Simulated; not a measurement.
# C2O8Mn2, a composed functional: a self-consistent calculation at fixed positions

Program: an electronic-structure code (development build), plane waves with its own PAW datasets. The cell is a known structure type with other elements put in, at an estimated volume. It was generated, and needn't be a real material.

## Input

Lengths are in Å, energies in eV and positions fractional. Keys for the starting density, mixing and convergence are left out.

```yaml
crystal:
  lattice:
    - [2.45624288, 3.75221654, 0.0]
    - [2.45624288, -3.75221654, 0.0]
    - [0.0, 0.0, -6.38706977]
  atoms:
    - { symbol: C, position: [0.35, 0.65, 0.75] }
    - { symbol: C, position: [0.65, 0.35, 0.25] }
    - { symbol: O, position: [0.25, 0.75, 0.942] }
    - { symbol: O, position: [0.75, 0.25, 0.442] }
    - { symbol: O, position: [0.75, 0.25, 0.058] }
    - { symbol: O, position: [0.25, 0.75, 0.558] }
    - { symbol: Mn, position: [0.0, 0.0, 0.0] }
    - { symbol: Mn, position: [0.0, 0.0, 0.5] }
    - { symbol: O, position: [0.719, 0.781, 0.75] }
    - { symbol: O, position: [0.281, 0.219, 0.25] }
    - { symbol: O, position: [0.781, 0.719, 0.25] }
    - { symbol: O, position: [0.219, 0.281, 0.75] }
kpoints:
  mp_grid: { grid: [5, 5, 3], shift: [0.0, 0.0, 0.0] }
magnetization:
  spin_polarized: false
scf:
  occupations: { method: fermi_dirac }
  lower_state_search: "off"
hamiltonian:
  pseudopotentials: { kind: paw }
  xc: { exchange: { rpw86: 0.18, pbe: 0.82 }, correlation: lyp }
basis:
  ecutwfc: 420
```

## Result

- Free energy: -12856.2557 eV per cell, -1071.3546 eV per atom (its zero depends on the PAW datasets)
- Energy extrapolated to zero smearing: -12856.0448 eV per cell
- Valence electrons: 86
- k-points at the start of the run: 18
- Spin: not polarised

Electrons near each atom are the smooth valence density's integral over a sphere (radii in Å: C 1.06, O 0.95, Mn 1.40). The spheres may overlap, only waves up to 11 Å⁻¹ are summed, and the values aren't ionic charges.

| Atom | Electrons |
|---|---|
| C 1 | 4.68 |
| C 2 | 4.68 |
| O 3 | 5.74 |
| O 4 | 5.74 |
| O 5 | 5.74 |
| O 6 | 5.74 |
| Mn 7 | 15.03 |
| Mn 8 | 15.03 |
| O 9 | 5.70 |
| O 10 | 5.70 |
| O 11 | 5.70 |
| O 12 | 5.70 |

Long-wave Fourier components of the smooth valence density, as its integral over the cell times exp(-iG·r), in electrons:

| h k l | d, Å | Re | Im |
|---|---|---|---|
| 0 1 0 | 4.110 | 20.6 | 0.00 |
| 1 0 0 | 4.110 | 20.6 | 0.00 |
| 1 -1 0 | 3.752 | 19.7 | 0.00 |
| 0 1 1 | 3.456 | -10.3 | 0.00 |
| 0 1 -1 | 3.456 | 10.3 | 0.00 |
| 1 0 1 | 3.456 | 10.3 | 0.00 |
| 1 0 -1 | 3.456 | -10.3 | 0.00 |
| 1 -1 1 | 3.235 | -10.8 | 0.00 |
| 1 -1 -1 | 3.235 | 10.8 | 0.00 |
| 0 0 2 | 3.193 | 12.3 | 0.00 |
| 0 1 2 | 2.522 | 20.1 | 0.00 |
| 0 1 -2 | 2.522 | 20.1 | 0.00 |
| 1 0 2 | 2.522 | 20.1 | 0.00 |
| 1 0 -2 | 2.522 | 20.1 | 0.00 |

This state isn't known to be the ground state.
